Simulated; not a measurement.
# Se2YRb, r2SCANh: a self-consistent calculation at fixed positions

Program: an electronic-structure code (development build), plane waves with its own PAW datasets. The cell is a known structure type with other elements put in, at an estimated volume, with no exact symmetry. It was generated, and needn't be a real material.

## Input

Lengths are in Å, energies in eV and positions fractional. Keys for the starting density, mixing and convergence are left out.

```yaml
crystal:
  lattice:
    - [2.09651615, 3.63280877, 0.00012229]
    - [-2.09518898, 3.63204294, -0.00203687]
    - [0.00353545, -2.42365277, 7.71644971]
  atoms:
    - { symbol: Se, position: [0.212519, 0.265831, 0.690239] }
    - { symbol: Se, position: [0.706614, 0.809172, 0.271654] }
    - { symbol: "Y", position: [0.51355, 0.463699, 0.52894] }
    - { symbol: Rb, position: [0.042437, 0.984468, 0.991832] }
kpoints:
  mp_grid: { grid: [3, 3, 2], shift: [0, 0, 0] }
magnetization:
  spin_polarized: false
scf:
  occupations: { method: fermi_dirac, width: 0.0576 }
hamiltonian:
  pseudopotentials: { kind: paw }
  xc: r2scanh
basis:
  ecutwfc: 500
```

## Result

The hybrid ran on the mesh above. Its free energy and density were then corrected to a 5×5×3 mesh, by adding the change that an r2SCAN run showed between the two meshes.

- Free energy: -18100.3211 eV per cell, -4525.0803 eV per atom (its zero depends on the PAW datasets)
- Valence electrons: 52
- k-points at the start of the run: 10
- Spin: not polarised

Electrons near each atom are the smooth valence density's integral over a sphere (radii in Å: Se 1.40, Y 1.40, Rb 1.40). The spheres may overlap, only waves up to 11 Å⁻¹ are summed, and the values aren't ionic charges.

| Atom | Electrons |
|---|---|
| Se 1 | 15.33 |
| Se 2 | 15.08 |
| Y 3 | 8.82 |
| Rb 4 | 7.51 |

Long-wave Fourier components of the smooth valence density, as its integral over the cell times exp(-iG·r), in electrons:

| h k l | d, Å | Re | Im |
|---|---|---|---|
| 0 0 1 | 7.716 | -9.15 | 1.05 |
| 0 0 2 | 3.858 | -9.88 | -6.98 |
| 1 1 -1 | 3.589 | 2.49 | -3.42 |
| 1 0 0 | 3.588 | -1.66 | -0.95 |
| 0 1 0 | 3.586 | 2.28 | -1.74 |
| 1 1 0 | 3.465 | -13.0 | -0.36 |
| 0 1 -1 | 3.465 | -11.8 | 10.9 |
| 1 0 -1 | 3.464 | -12.2 | -4.06 |
| 1 1 -2 | 3.077 | 28.9 | -3.13 |
| 1 0 1 | 3.077 | 29.6 | 5.63 |
| 0 1 1 | 3.074 | 30.1 | -1.49 |
| 0 1 -2 | 2.858 | 6.77 | -6.39 |
| 1 1 1 | 2.857 | 6.65 | 0.76 |
| 1 0 -2 | 2.856 | 9.65 | -2.58 |

This state isn't known to be the ground state.
